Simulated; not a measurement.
# Tm2S4Rb2, PBE: a self-consistent calculation at fixed positions

Program: an electronic-structure code (development build), plane waves with its own PAW datasets. The cell is strained, with displaced atoms. It was generated, and needn't be a real material.

## Input

Lengths are in Å, energies in eV and positions fractional. Keys for the starting density, mixing and convergence are left out.

```yaml
crystal:
  lattice:
    - [6.103935, 3.528125, 0.000523]
    - [-2.041085, 3.539279, -0.01676]
    - [-2.021501, 1.154416, 7.696499]
  atoms:
    - { symbol: Tm, position: [0.263621, 0.261395, 0.501356] }
    - { symbol: Tm, position: [0.742934, 0.769294, 0.508279] }
    - { symbol: S, position: [0.131078, 0.635996, 0.686221] }
    - { symbol: S, position: [0.622379, 0.151792, 0.68622] }
    - { symbol: S, position: [0.394726, 0.822908, 0.327451] }
    - { symbol: S, position: [0.891464, 0.345293, 0.320297] }
    - { symbol: Rb, position: [0.001763, 0.975399, 0.000483] }
    - { symbol: Rb, position: [0.506899, 0.503718, 0.986635] }
kpoints:
  mp_grid: { grid: [3, 5, 3], shift: [0.5, 0.5, 0.0] }
magnetization:
  spin_polarized: false
scf:
  occupations: { method: fermi_dirac }
  lower_state_search: "off"
hamiltonian:
  pseudopotentials: { kind: paw }
  xc: pbe
basis:
  ecutwfc: 420
```

## Result

- Free energy: -35978.4071 eV per cell, -4497.3009 eV per atom (its zero depends on the PAW datasets)
- Energy extrapolated to zero smearing: -35977.9845 eV per cell
- Valence electrons: 88
- k-points at the start of the run: 23
- Spin: not polarised

Electrons near each atom are the smooth valence density's integral over a sphere (radii in Å: Tm 1.40, S 1.32, Rb 1.40). The spheres may overlap, only waves up to 11 Å⁻¹ are summed, and the values aren't ionic charges.

| Atom | Electrons |
|---|---|
| Tm 1 | 20.84 |
| Tm 2 | 20.83 |
| S 3 | 5.32 |
| S 4 | 5.40 |
| S 5 | 5.38 |
| S 6 | 5.29 |
| Rb 7 | 7.47 |
| Rb 8 | 7.46 |

Long-wave Fourier components of the smooth valence density, as its integral over the cell times exp(-iG·r), in electrons:

| h k l | d, Å | Re | Im |
|---|---|---|---|
| 0 0 1 | 7.705 | -36.3 | 2.20 |
| 1 0 0 | 6.970 | -2.97 | 0.18 |
| 1 0 -1 | 5.606 | 3.45 | 1.22 |
| 1 0 1 | 4.820 | 2.23 | -0.47 |
| 0 1 0 | 3.957 | 0.05 | 0.93 |
| 0 1 1 | 3.941 | -1.05 | 0.74 |
| 0 0 2 | 3.852 | 36.2 | -0.66 |
| 1 0 -2 | 3.610 | -3.71 | 0.88 |
| 1 1 0 | 3.499 | -22.0 | 4.39 |
| 1 -1 -1 | 3.489 | -21.1 | -5.17 |
| 2 0 0 | 3.485 | -22.3 | 0.66 |
| 1 -1 0 | 3.386 | 30.4 | 3.32 |
| 1 1 1 | 3.375 | 30.3 | -3.87 |
| 2 0 -1 | 3.372 | 30.4 | -0.12 |

This state isn't known to be the ground state.
